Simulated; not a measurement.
# Cr2O2Br2, a composed functional: a self-consistent calculation at fixed positions

Program: an electronic-structure code (development build), plane waves with its own PAW datasets. The cell matches entry 1534386 of the Crystallography Open Database, at 1.041 times its volume per atom.

## Input

Lengths are in Å, energies in eV and positions fractional. Keys for the starting density, mixing and convergence are left out.

```yaml
crystal:
  lattice:
    - [3.915548, 0.0, 0.0]
    - [0.0, 3.275964, 0.0]
    - [0.0, 0.0, 8.47372]
  atoms:
    - { symbol: Cr, position: [0.25, 0.25, 0.102], spin: 3.0 }
    - { symbol: Cr, position: [0.75, 0.75, 0.898], spin: 3.0 }
    - { symbol: O, position: [0.25, 0.75, 0.965] }
    - { symbol: O, position: [0.75, 0.25, 0.035] }
    - { symbol: Br, position: [0.25, 0.75, 0.32] }
    - { symbol: Br, position: [0.75, 0.25, 0.68] }
kpoints:
  mp_grid: { grid: [5, 6, 2], shift: [0, 0, 0] }
magnetization:
  spin_polarized: true
scf:
  occupations: { method: fermi_dirac }
hamiltonian:
  pseudopotentials: { kind: paw }
  xc:
    exchange: hjs_pbesol
    correlation: pbesol
    exx: { coeff: 0.345, omega: 0.166 }
basis:
  ecutwfc: 420
```

## Result

- Free energy: -13365.4908 eV per cell, -2227.5818 eV per atom (its zero depends on the PAW datasets)
- Energy extrapolated to zero smearing: -13365.4908 eV per cell
- Valence electrons: 54
- k-points at the start of the run: 24
- Spin: collinear
- Total spin moment of the cell: about 6.0 μB

Electrons near each atom are the smooth valence density's integral over a sphere (radii in Å: Cr 1.40, O 0.95, Br 1.40). The spheres may overlap, only waves up to 11 Å⁻¹ are summed, and the values aren't ionic charges. The spin moments are the program's own, from other spheres that don't overlap.

| Atom | Electrons | Spin moment, μB |
|---|---|---|
| Cr 1 | 13.59 | 2.54 |
| Cr 2 | 13.59 | 2.54 |
| O 3 | 5.79 | -0.01 |
| O 4 | 5.79 | -0.01 |
| Br 5 | 6.18 | -0.03 |
| Br 6 | 6.18 | -0.03 |

Long-wave Fourier components of the smooth valence density, as its integral over the cell times exp(-iG·r), in electrons:

| h k l | d, Å | Re | Im |
|---|---|---|---|
| 0 0 1 | 8.474 | 26.9 | 0.00 |
| 0 0 2 | 4.237 | 9.89 | 0.00 |
| 1 0 1 | 3.554 | -16.7 | 0.00 |
| 1 0 -1 | 3.554 | 16.7 | 0.00 |
| 0 1 1 | 3.056 | -7.72 | 0.00 |
| 0 1 -1 | 3.056 | 7.72 | 0.00 |
| 1 0 2 | 2.876 | -9.57 | 0.00 |
| 1 0 -2 | 2.876 | 9.57 | 0.00 |
| 0 0 3 | 2.825 | 5.65 | 0.00 |
| 0 1 2 | 2.592 | -22.6 | 0.00 |
| 0 1 -2 | 2.592 | 22.6 | 0.00 |
| 1 1 0 | 2.513 | -4.62 | 0.00 |
| 1 -1 0 | 2.513 | 4.62 | 0.00 |
| 1 1 1 | 2.409 | -6.61 | 0.00 |

This state isn't known to be the ground state.
